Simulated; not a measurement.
# NaW, r2SCAN: a self-consistent calculation at fixed positions

Program: an electronic-structure code (development build), plane waves with its own PAW datasets. The cell is a known structure type with other elements put in, then strained and with its atoms displaced. It was generated, and needn't be a real material.

## Input

Lengths are in Å, energies in eV and positions fractional. Keys for the starting density, mixing and convergence are left out.

```yaml
crystal:
  lattice:
    - [-0.065249, 2.688401, 2.674958]
    - [2.583565, -0.070947, 2.680656]
    - [2.547574, 2.658108, -0.034956]
  atoms:
    - { symbol: Na, position: [0.001685, 0.002076, 0.021129] }
    - { symbol: W, position: [0.504254, 0.469303, 0.501381] }
kpoints:
  mp_grid: { grid: [6, 6, 6], shift: [0.0, 0.0, 0.5] }
magnetization:
  spin_polarized: false
scf:
  occupations: { method: fermi_dirac }
  lower_state_search: "off"
hamiltonian:
  pseudopotentials: { kind: paw }
  xc: r2scan
basis:
  ecutwfc: 500
```

## Result

- Free energy: -11879.0420 eV per cell, -5939.5210 eV per atom (its zero depends on the PAW datasets)
- Energy extrapolated to zero smearing: -11878.9938 eV per cell
- Valence electrons: 23
- k-points at the start of the run: 108
- Spin: not polarised

Electrons near each atom are the smooth valence density's integral over a sphere (radii in Å: Na 1.40, W 1.40). The spheres may overlap, only waves up to 11 Å⁻¹ are summed, and the values aren't ionic charges.

| Atom | Electrons |
|---|---|
| Na 1 | 8.98 |
| W 2 | 12.00 |

Long-wave Fourier components of the smooth valence density, as its integral over the cell times exp(-iG·r), in electrons:

| h k l | d, Å | Re | Im |
|---|---|---|---|
| 0 1 0 | 3.121 | -0.69 | -1.53 |
| 1 0 0 | 3.114 | -0.81 | 0.13 |
| 0 0 1 | 3.065 | -0.78 | -0.81 |
| 1 1 1 | 3.012 | -0.60 | -2.15 |
| 1 0 1 | 2.707 | 12.6 | -1.12 |
| 1 1 0 | 2.695 | 12.5 | 0.90 |
| 0 1 1 | 2.597 | 12.0 | 0.21 |
| 0 1 -1 | 1.925 | 8.74 | 1.36 |
| 1 -1 0 | 1.911 | 8.70 | -0.79 |
| 2 1 1 | 1.895 | 8.58 | -0.38 |
| 1 0 -1 | 1.881 | 8.57 | 0.55 |
| 1 2 1 | 1.859 | 8.20 | 0.35 |
| 1 1 2 | 1.839 | 8.12 | -0.91 |
| 1 -1 1 | 1.648 | 1.96 | 0.00 |

This state isn't known to be the ground state.
